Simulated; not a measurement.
# Na6P2S8, RPBE: a self-consistent calculation at fixed positions

Program: an electronic-structure code (development build), plane waves with its own PAW datasets. The cell is strained, with displaced atoms. It was generated, and needn't be a real material.

## Input

Lengths are in Å, energies in eV and positions fractional. Keys for the starting density, mixing and convergence are left out.

```yaml
crystal:
  lattice:
    - [6.927995, -0.060587, 0.004244]
    - [-0.060587, 7.035965, 0.029711]
    - [0.00432, 0.030243, 7.135417]
  atoms:
    - { symbol: Na, position: [0.018229, 0.497104, 0.439608] }
    - { symbol: Na, position: [0.521227, 0.007752, 0.583508] }
    - { symbol: Na, position: [0.488432, 0.95533, 0.078566] }
    - { symbol: Na, position: [0.013295, 0.512261, 0.952072] }
    - { symbol: Na, position: [0.003424, 0.002426, 0.009604] }
    - { symbol: Na, position: [0.473468, 0.517393, 0.496382] }
    - { symbol: P, position: [0.0168, 0.011104, 0.464754] }
    - { symbol: P, position: [0.473454, 0.496052, 0.995071] }
    - { symbol: S, position: [0.290723, 0.370286, 0.161017] }
    - { symbol: S, position: [0.323277, 0.684878, 0.833967] }
    - { symbol: S, position: [0.700596, 0.624213, 0.167234] }
    - { symbol: S, position: [0.675586, 0.328677, 0.812738] }
    - { symbol: S, position: [0.806554, 0.12993, 0.322709] }
    - { symbol: S, position: [0.841322, 0.822773, 0.660825] }
    - { symbol: S, position: [0.190024, 0.83059, 0.348151] }
    - { symbol: S, position: [0.142809, 0.185107, 0.644734] }
kpoints:
  mp_grid: { grid: [3, 3, 3], shift: [0.0, 0.0, 0.5] }
magnetization:
  spin_polarized: false
scf:
  occupations: { method: cold, width: 0.0257 }
  lower_state_search: "off"
hamiltonian:
  pseudopotentials: { kind: paw }
  xc: rpbe
basis:
  ecutwfc: 420
```

## Result

- Free energy: -17708.9299 eV per cell, -1106.8081 eV per atom (its zero depends on the PAW datasets)
- Energy extrapolated to zero smearing: -17708.9299 eV per cell
- Valence electrons: 112
- k-points at the start of the run: 14
- Spin: not polarised

Electrons near each atom are the smooth valence density's integral over a sphere (radii in Å: Na 1.40, P 1.39, S 1.32). The spheres may overlap, only waves up to 11 Å⁻¹ are summed, and the values aren't ionic charges.

| Atom | Electrons |
|---|---|
| Na 1 | 8.27 |
| Na 2 | 8.27 |
| Na 3 | 8.21 |
| Na 4 | 8.36 |
| Na 5 | 8.20 |
| Na 6 | 8.21 |
| P 7 | 5.77 |
| P 8 | 5.38 |
| S 9 | 5.63 |
| S 10 | 5.50 |
| S 11 | 5.37 |
| S 12 | 5.28 |
| S 13 | 5.57 |
| S 14 | 5.34 |
| S 15 | 5.61 |
| S 16 | 5.56 |

Long-wave Fourier components of the smooth valence density, as its integral over the cell times exp(-iG·r), in electrons:

| h k l | d, Å | Re | Im |
|---|---|---|---|
| 0 0 1 | 7.135 | -0.93 | -1.72 |
| 0 1 0 | 7.035 | -1.67 | 3.59 |
| 1 0 0 | 6.927 | 2.44 | -3.24 |
| 0 1 1 | 5.031 | -0.20 | 2.34 |
| 0 1 -1 | 4.988 | -2.38 | 1.78 |
| 1 -1 0 | 4.979 | -2.49 | 6.77 |
| 1 0 1 | 4.973 | -0.04 | -1.98 |
| 1 0 -1 | 4.967 | 2.58 | 1.52 |
| 1 1 0 | 4.894 | 0.29 | 1.46 |
| 1 -1 -1 | 4.093 | -2.35 | -0.23 |
| 1 -1 1 | 4.074 | 0.66 | -2.59 |
| 1 1 1 | 4.049 | -1.34 | -3.02 |
| 1 1 -1 | 4.023 | 1.42 | -2.57 |
| 0 0 2 | 3.568 | 23.9 | -3.85 |

This state isn't known to be the ground state.
